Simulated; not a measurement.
# CuCl2Dy2S2, r2SCAN: a self-consistent calculation at fixed positions

Program: an electronic-structure code (development build), plane waves with its own PAW datasets. The cell is a known structure type with other elements put in, at an estimated volume. It was generated, and needn't be a real material.

## Input

Lengths are in Å, energies in eV and positions fractional. Keys for the starting density, mixing and convergence are left out.

```yaml
crystal:
  lattice:
    - [0.0, 4.122877, 0.0]
    - [4.122877, 0.0, 0.0]
    - [2.061438, 2.061438, -8.011311]
  atoms:
    - { symbol: Cu, position: [0.5, 0.5, 0.0] }
    - { symbol: Cl, position: [0.31738, 0.31738, 0.36524] }
    - { symbol: Cl, position: [0.68262, 0.68262, 0.63476] }
    - { symbol: Dy, position: [0.10434, 0.10434, 0.79132] }
    - { symbol: Dy, position: [0.89566, 0.89566, 0.20868] }
    - { symbol: S, position: [0.5, 0.0, 0.0] }
    - { symbol: S, position: [0.0, 0.5, 0.0] }
kpoints:
  mp_grid: { grid: [5, 5, 3], shift: [0.5, 0.5, 0.5] }
magnetization:
  spin_polarized: false
scf:
  occupations: { method: fermi_dirac, width: 0.0653 }
  lower_state_search: standard
hamiltonian:
  pseudopotentials: { kind: paw }
  xc: r2scan
basis:
  ecutwfc: 500
```

## Result

- Free energy: -31847.2433 eV per cell, -4549.6062 eV per atom (its zero depends on the PAW datasets)
- Energy extrapolated to zero smearing: -31847.0645 eV per cell
- Valence electrons: 85
- k-points at the start of the run: 38 (the crystal's symmetry wasn't imposed)
- Spin: not polarised

Electrons near each atom are the smooth valence density's integral over a sphere (radii in Å: Cu 1.40, Cl 1.28, Dy 1.40, S 1.32). The spheres may overlap, only waves up to 11 Å⁻¹ are summed, and the values aren't ionic charges.

| Atom | Electrons |
|---|---|
| Cu 1 | 19.84 |
| Cl 2 | 6.22 |
| Cl 3 | 6.22 |
| Dy 4 | 17.97 |
| Dy 5 | 17.97 |
| S 6 | 6.08 |
| S 7 | 6.08 |

Long-wave Fourier components of the smooth valence density, as its integral over the cell times exp(-iG·r), in electrons:

| h k l | d, Å | Re | Im |
|---|---|---|---|
| 0 0 1 | 8.011 | 30.0 | 0.00 |
| 0 0 2 | 4.006 | -3.09 | 0.00 |
| 0 1 0 | 3.993 | 3.72 | 0.00 |
| 1 0 0 | 3.993 | 3.73 | 0.00 |
| 0 1 1 | 3.993 | 3.72 | 0.00 |
| 1 0 1 | 3.993 | 3.72 | 0.00 |
| 0 1 -1 | 3.264 | -17.7 | 0.00 |
| 1 0 -1 | 3.264 | -17.7 | 0.00 |
| 0 1 2 | 3.264 | -17.7 | 0.00 |
| 1 0 2 | 3.264 | -17.7 | 0.00 |
| 1 -1 0 | 2.915 | 40.9 | 0.00 |
| 1 1 1 | 2.915 | 40.9 | 0.00 |
| 1 1 0 | 2.740 | 11.5 | 0.00 |
| 1 -1 1 | 2.740 | 11.5 | 0.00 |

This state isn't known to be the ground state.
